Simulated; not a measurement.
# DyRu2Bi2, a composed functional: a self-consistent calculation at fixed positions

Program: an electronic-structure code (development build), plane waves with its own PAW datasets. The cell is a known structure type with other elements put in, at an estimated volume. It was generated, and needn't be a real material.

## Input

Lengths are in Å, energies in eV and positions fractional. Keys for the starting density, mixing and convergence are left out.

```yaml
crystal:
  lattice:
    - [0.0, 4.66986307, 0.0]
    - [4.66986307, 0.0, 0.0]
    - [2.33493153, 2.33493153, -5.31308602]
  atoms:
    - { symbol: Dy, position: [0.0, 0.0, 0.0] }
    - { symbol: Ru, position: [0.75, 0.25, 0.5] }
    - { symbol: Ru, position: [0.25, 0.75, 0.5] }
    - { symbol: Bi, position: [0.354, 0.354, 0.292] }
    - { symbol: Bi, position: [0.646, 0.646, 0.708] }
kpoints:
  mp_grid: { grid: [4, 4, 4], shift: [0.0, 0.0, 0.5] }
magnetization:
  spin_polarized: false
scf:
  occupations: { method: fermi_dirac }
  lower_state_search: standard
hamiltonian:
  pseudopotentials: { kind: paw }
  xc: { exchange: r2scan, correlation: pbe }
basis:
  ecutwfc: 500
```

## Result

- Free energy: -47210.2888 eV per cell, -9442.0578 eV per atom (its zero depends on the PAW datasets)
- Energy extrapolated to zero smearing: -47210.0852 eV per cell
- Valence electrons: 82
- k-points at the start of the run: 32 (the crystal's symmetry wasn't imposed)
- Spin: not polarised

Electrons near each atom are the smooth valence density's integral over a sphere (radii in Å: Dy 1.40, Ru 1.40, Bi 1.40). The spheres may overlap, only waves up to 11 Å⁻¹ are summed, and the values aren't ionic charges.

| Atom | Electrons |
|---|---|
| Dy 1 | 17.67 |
| Ru 2 | 15.34 |
| Ru 3 | 15.34 |
| Bi 4 | 13.18 |
| Bi 5 | 13.18 |

Long-wave Fourier components of the smooth valence density, as its integral over the cell times exp(-iG·r), in electrons:

| h k l | d, Å | Re | Im |
|---|---|---|---|
| 0 0 1 | 5.313 | -16.6 | 0.00 |
| 0 1 0 | 4.275 | 2.44 | 0.00 |
| 1 0 0 | 4.275 | 2.43 | 0.00 |
| 0 1 1 | 4.275 | 2.44 | 0.00 |
| 1 0 1 | 4.275 | 2.43 | 0.00 |
| 1 1 1 | 3.302 | 9.60 | 0.00 |
| 1 -1 0 | 3.302 | 9.60 | 0.00 |
| 0 1 -1 | 2.822 | 25.7 | 0.00 |
| 1 0 -1 | 2.822 | 25.7 | 0.00 |
| 0 1 2 | 2.822 | 25.7 | 0.00 |
| 1 0 2 | 2.822 | 25.7 | 0.00 |
| 1 1 0 | 2.805 | 26.4 | 0.00 |
| 1 -1 1 | 2.805 | 26.4 | 0.00 |
| 1 -1 -1 | 2.805 | 26.4 | 0.00 |

This state isn't known to be the ground state.
